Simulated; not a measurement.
# Rh3B2Ce, r2SCAN0: a self-consistent calculation at fixed positions

Program: an electronic-structure code (development build), plane waves with its own PAW datasets. The cell matches entry 1533605 of the Crystallography Open Database, at 1.048 times its volume per atom.

## Input

Lengths are in Å, energies in eV and positions fractional. Keys for the starting density, mixing and convergence are left out.

```yaml
crystal:
  lattice:
    - [5.5565968, 0.0, 0.0]
    - [-2.7782984, 4.81215505, 0.0]
    - [0.0, 0.0, 3.12876017]
  atoms:
    - { symbol: Rh, position: [0.0, 0.5, 0.5], spin: 1.0 }
    - { symbol: Rh, position: [0.5, 0.0, 0.5], spin: 1.0 }
    - { symbol: Rh, position: [0.5, 0.5, 0.5], spin: 1.0 }
    - { symbol: B, position: [0.3333, 0.6667, 0.0], spin: 0.0 }
    - { symbol: B, position: [0.6666, 0.3333, 0.0], spin: 0.0 }
    - { symbol: Ce, position: [0.0, 0.0, 0.0], spin: 1.0 }
kpoints:
  mp_grid: { grid: [4, 4, 6], shift: [0, 0, 0] }
magnetization:
  spin_polarized: true
scf:
  occupations: { method: fermi_dirac }
hamiltonian:
  pseudopotentials: { kind: paw }
  xc: r2scan0
basis:
  ecutwfc: 500
```

## Result

- Free energy: -26148.0644 eV per cell, -4358.0107 eV per atom (its zero depends on the PAW datasets)
- Energy extrapolated to zero smearing: -26148.0586 eV per cell
- Valence electrons: 69
- k-points at the start of the run: 28
- Spin: collinear
- Total spin moment of the cell: about 1.9 μB

Electrons near each atom are the smooth valence density's integral over a sphere (radii in Å: Rh 1.40, B 1.15, Ce 1.40). The spheres may overlap, only waves up to 11 Å⁻¹ are summed, and the values aren't ionic charges. The spin moments are the program's own, from other spheres that don't overlap.

| Atom | Electrons | Spin moment, μB |
|---|---|---|
| Rh 1 | 16.58 | 0.20 |
| Rh 2 | 16.58 | 0.20 |
| Rh 3 | 16.58 | 0.20 |
| B 4 | 2.86 | -0.01 |
| B 5 | 2.86 | -0.01 |
| Ce 6 | 9.35 | 1.10 |

Long-wave Fourier components of the smooth valence density, as its integral over the cell times exp(-iG·r), in electrons:

| h k l | d, Å | Re | Im |
|---|---|---|---|
| 0 1 0 | 4.812 | -8.29 | 0.00 |
| 1 0 0 | 4.812 | -8.29 | 0.00 |
| 1 -1 0 | 4.812 | -8.29 | 0.00 |
| 0 0 1 | 3.129 | -25.6 | 0.00 |
| 1 1 0 | 2.778 | -3.91 | 0.00 |
| 1 -2 0 | 2.778 | -3.91 | 0.00 |
| 2 -1 0 | 2.778 | -3.91 | 0.00 |
| 0 1 1 | 2.623 | 11.9 | 0.00 |
| 0 1 -1 | 2.623 | 11.9 | 0.00 |
| 1 0 1 | 2.623 | 11.9 | 0.00 |
| 1 0 -1 | 2.623 | 11.9 | 0.00 |
| 1 -1 1 | 2.623 | 11.9 | 0.00 |
| 1 -1 -1 | 2.623 | 11.9 | 0.00 |
| 0 2 0 | 2.406 | 27.7 | 0.00 |

This state isn't known to be the ground state. A hybrid can settle in a wrong state on a partly filled d or f shell, so these values are doubtful.
